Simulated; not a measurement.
# Ta2Se6Fe2, a composed functional: a self-consistent calculation at fixed positions

Program: an electronic-structure code (development build), plane waves with its own PAW datasets. The cell is a known structure type with other elements put in, then strained and with its atoms displaced. It was generated, and needn't be a real material.

## Input

Lengths are in Å, energies in eV and positions fractional. Keys for the starting density, mixing and convergence are left out.

```yaml
crystal:
  lattice:
    - [6.832225, 0.033756, -0.010551]
    - [0.01652, 3.297605, 0.041747]
    - [-3.030501, 0.093509, 8.576699]
  atoms:
    - { symbol: Ta, position: [0.327887, 0.349704, 0.29666] }
    - { symbol: Ta, position: [0.658876, 0.849952, 0.696022] }
    - { symbol: Se, position: [0.941632, 0.369476, 0.188027] }
    - { symbol: Se, position: [0.063257, 0.862999, 0.819848] }
    - { symbol: Se, position: [0.493635, 0.860887, 0.161084] }
    - { symbol: Se, position: [0.517214, 0.379848, 0.842977] }
    - { symbol: Se, position: [0.714742, 0.361646, 0.493401] }
    - { symbol: Se, position: [0.282309, 0.882759, 0.497268] }
    - { symbol: Fe, position: [0.110096, 0.862912, 0.088069] }
    - { symbol: Fe, position: [0.879452, 0.364683, 0.909723] }
kpoints:
  mp_grid: { grid: [3, 6, 2], shift: [0.0, 0.5, 0.5] }
magnetization:
  spin_polarized: false
scf:
  occupations: { method: gaussian, width: 0.2858 }
  lower_state_search: "off"
hamiltonian:
  pseudopotentials: { kind: paw }
  xc: { exchange: r2scan, correlation: pbesol }
basis:
  ecutwfc: 500
```

## Result

- Free energy: -61801.9750 eV per cell, -6180.1975 eV per atom (its zero depends on the PAW datasets)
- Energy extrapolated to zero smearing: -61801.8685 eV per cell
- Valence electrons: 154
- k-points at the start of the run: 18
- Spin: not polarised

Electrons near each atom are the smooth valence density's integral over a sphere (radii in Å: Ta 1.40, Se 1.40, Fe 1.40). The spheres may overlap, only waves up to 11 Å⁻¹ are summed, and the values aren't ionic charges.

| Atom | Electrons |
|---|---|
| Ta 1 | 11.47 |
| Ta 2 | 11.39 |
| Se 3 | 15.29 |
| Se 4 | 15.23 |
| Se 5 | 15.20 |
| Se 6 | 15.29 |
| Se 7 | 15.25 |
| Se 8 | 15.32 |
| Fe 9 | 16.27 |
| Fe 10 | 16.24 |

Long-wave Fourier components of the smooth valence density, as its integral over the cell times exp(-iG·r), in electrons:

| h k l | d, Å | Re | Im |
|---|---|---|---|
| 0 0 1 | 8.570 | 16.7 | -1.39 |
| 1 0 0 | 6.438 | 2.77 | 0.78 |
| 1 0 -1 | 6.249 | 42.9 | 1.32 |
| 1 0 1 | 4.477 | 4.08 | -0.27 |
| 1 0 -2 | 4.291 | 7.27 | -0.18 |
| 0 0 2 | 4.285 | -5.10 | 2.16 |
| 2 0 -1 | 3.413 | 28.5 | -0.42 |
| 0 1 0 | 3.297 | -0.35 | 0.26 |
| 2 0 0 | 3.219 | 14.1 | -2.81 |
| 2 0 -2 | 3.125 | -20.4 | 2.56 |
| 1 0 2 | 3.118 | 0.76 | 0.49 |
| 0 1 1 | 3.103 | -4.63 | 2.07 |
| 0 1 -1 | 3.051 | 1.00 | 1.49 |
| 1 0 -3 | 3.012 | 10.2 | -0.73 |

This state isn't known to be the ground state.
